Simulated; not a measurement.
# Na3OCu3, PBE: a self-consistent calculation at fixed positions

Program: an electronic-structure code (development build), plane waves with its own PAW datasets. The system is an isolated atom, molecule or cluster in a periodic box.

## Input

Lengths are in Å, energies in eV and positions fractional. Keys for the starting density, mixing and convergence are left out.

```yaml
crystal:
  lattice:
    - [11.710445, 0.0, 0.0]
    - [0.0, 12.188436, 0.0]
    - [0.0, 0.0, 11.216655]
  atoms:
    - { symbol: Na, position: [0.380666963, 0.569297556, 0.379590296] }
    - { symbol: Na, position: [0.636415727, 0.56648204, 0.387731904] }
    - { symbol: O, position: [0.492684327, 0.499474212, 0.498807818] }
    - { symbol: Na, position: [0.507406433, 0.650674325, 0.598017727] }
    - { symbol: Cu, position: [0.502870454, 0.349325675, 0.401884908], spin: 1 }
    - { symbol: Cu, position: [0.363584273, 0.437322854, 0.600791786], spin: 1 }
    - { symbol: Cu, position: [0.621737648, 0.431146952, 0.620409704], spin: 1 }
kpoints:
  mp_grid: { grid: [1, 1, 1], shift: [0.0, 0.0, 0.0] }
magnetization:
  spin_polarized: true
scf:
  occupations: { method: fermi_dirac }
hamiltonian:
  pseudopotentials: { kind: paw }
  xc: pbe
basis:
  ecutwfc: 420
```

## Result

- Free energy: -24894.2811 eV per cell, -3556.3259 eV per atom (its zero depends on the PAW datasets)
- Energy extrapolated to zero smearing: -24894.1850 eV per cell
- Valence electrons: 90
- k-points at the start of the run: 1
- Spin: collinear
- Total spin moment of the cell: about 1.9 μB

Electrons near each atom are the smooth valence density's integral over a sphere (radii in Å: Na 1.40, O 0.95, Cu 1.40). The spheres may overlap, only waves up to 11 Å⁻¹ are summed, and the values aren't ionic charges. The spin moments are the program's own, from other spheres that don't overlap.

| Atom | Electrons | Spin moment, μB |
|---|---|---|
| Na 1 | 8.41 | 0.00 |
| Na 2 | 8.29 | 0.00 |
| O 3 | 5.59 | 0.27 |
| Na 4 | 8.33 | 0.00 |
| Cu 5 | 18.10 | 0.09 |
| Cu 6 | 18.16 | 0.08 |
| Cu 7 | 18.07 | 0.10 |

Long-wave Fourier components of the smooth valence density, as its integral over the cell times exp(-iG·r), in electrons:

| h k l | d, Å | Re | Im |
|---|---|---|---|
| 0 1 0 | 12.188 | -72.0 | -16.3 |
| 1 0 0 | 11.710 | -70.9 | -0.05 |
| 0 0 1 | 11.217 | -69.6 | 6.59 |
| 1 1 0 | 8.444 | 55.0 | 13.9 |
| 1 -1 0 | 8.444 | 55.4 | -13.0 |
| 0 1 1 | 8.254 | 57.2 | 4.63 |
| 0 1 -1 | 8.254 | 54.2 | 20.7 |
| 1 0 1 | 8.100 | 55.0 | -1.47 |
| 1 0 -1 | 8.100 | 55.8 | 3.36 |
| 1 1 1 | 6.746 | -39.7 | -7.29 |
| 1 1 -1 | 6.746 | -45.4 | -16.1 |
| 1 -1 1 | 6.746 | -46.3 | 13.3 |
| 1 -1 -1 | 6.746 | -41.4 | 5.28 |
| 0 2 0 | 6.094 | 32.2 | 23.1 |

This state isn't known to be the ground state.
